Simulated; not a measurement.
# Y2Li4, PBE: a self-consistent calculation at fixed positions

Program: an electronic-structure code (development build), plane waves with its own PAW datasets. The cell is a known structure type with other elements put in, then strained and with its atoms displaced. It was generated, and needn't be a real material.

## Input

Lengths are in Å, energies in eV and positions fractional. Keys for the starting density, mixing and convergence are left out.

```yaml
crystal:
  lattice:
    - [-0.007873, 3.817189, 3.808008]
    - [3.810425, 0.008281, 3.791854]
    - [3.82007, 3.81068, -0.001364]
  atoms:
    - { symbol: "Y", position: [0.979543, 0.011751, 0.017214] }
    - { symbol: "Y", position: [0.237156, 0.247703, 0.239448] }
    - { symbol: Li, position: [0.649863, 0.625987, 0.642006] }
    - { symbol: Li, position: [0.130894, 0.627885, 0.611276] }
    - { symbol: Li, position: [0.660483, 0.62012, 0.120462] }
    - { symbol: Li, position: [0.619735, 0.139099, 0.63298] }
kpoints:
  mp_grid: { grid: [4, 4, 4], shift: [0.0, 0.0, 0.0] }
magnetization:
  spin_polarized: false
scf:
  occupations: { method: fermi_dirac }
  lower_state_search: "off"
hamiltonian:
  pseudopotentials: { kind: paw }
  xc: pbe
basis:
  ecutwfc: 420
```

## Result

- Free energy: -8514.5835 eV per cell, -1419.0973 eV per atom (its zero depends on the PAW datasets)
- Energy extrapolated to zero smearing: -8514.5052 eV per cell
- Valence electrons: 34
- k-points at the start of the run: 36
- Spin: not polarised

Electrons near each atom are the smooth valence density's integral over a sphere (radii in Å: Y 1.40, Li 1.40). The spheres may overlap, only waves up to 11 Å⁻¹ are summed, and the values aren't ionic charges.

| Atom | Electrons |
|---|---|
| Y 1 | 8.97 |
| Y 2 | 8.97 |
| Li 3 | 2.85 |
| Li 4 | 2.86 |
| Li 5 | 2.88 |
| Li 6 | 2.86 |

Long-wave Fourier components of the smooth valence density, as its integral over the cell times exp(-iG·r), in electrons:

| h k l | d, Å | Re | Im |
|---|---|---|---|
| 1 0 0 | 4.411 | 5.28 | -2.73 |
| 0 0 1 | 4.401 | 4.80 | -4.81 |
| 1 1 1 | 4.399 | 2.96 | 3.57 |
| 0 1 0 | 4.386 | 4.07 | -4.86 |
| 0 1 1 | 3.819 | -0.01 | -1.74 |
| 1 0 1 | 3.810 | -0.21 | -0.81 |
| 1 1 0 | 3.801 | -0.51 | -0.21 |
| 1 0 -1 | 2.700 | 9.07 | 1.82 |
| 1 1 2 | 2.698 | 9.03 | 1.08 |
| 1 -1 0 | 2.697 | 8.94 | 0.36 |
| 2 1 1 | 2.696 | 8.94 | 1.35 |
| 1 2 1 | 2.688 | 9.02 | 0.80 |
| 0 1 -1 | 2.685 | 9.07 | -0.02 |
| 1 -1 -1 | 2.305 | 5.93 | 6.85 |

This state isn't known to be the ground state.
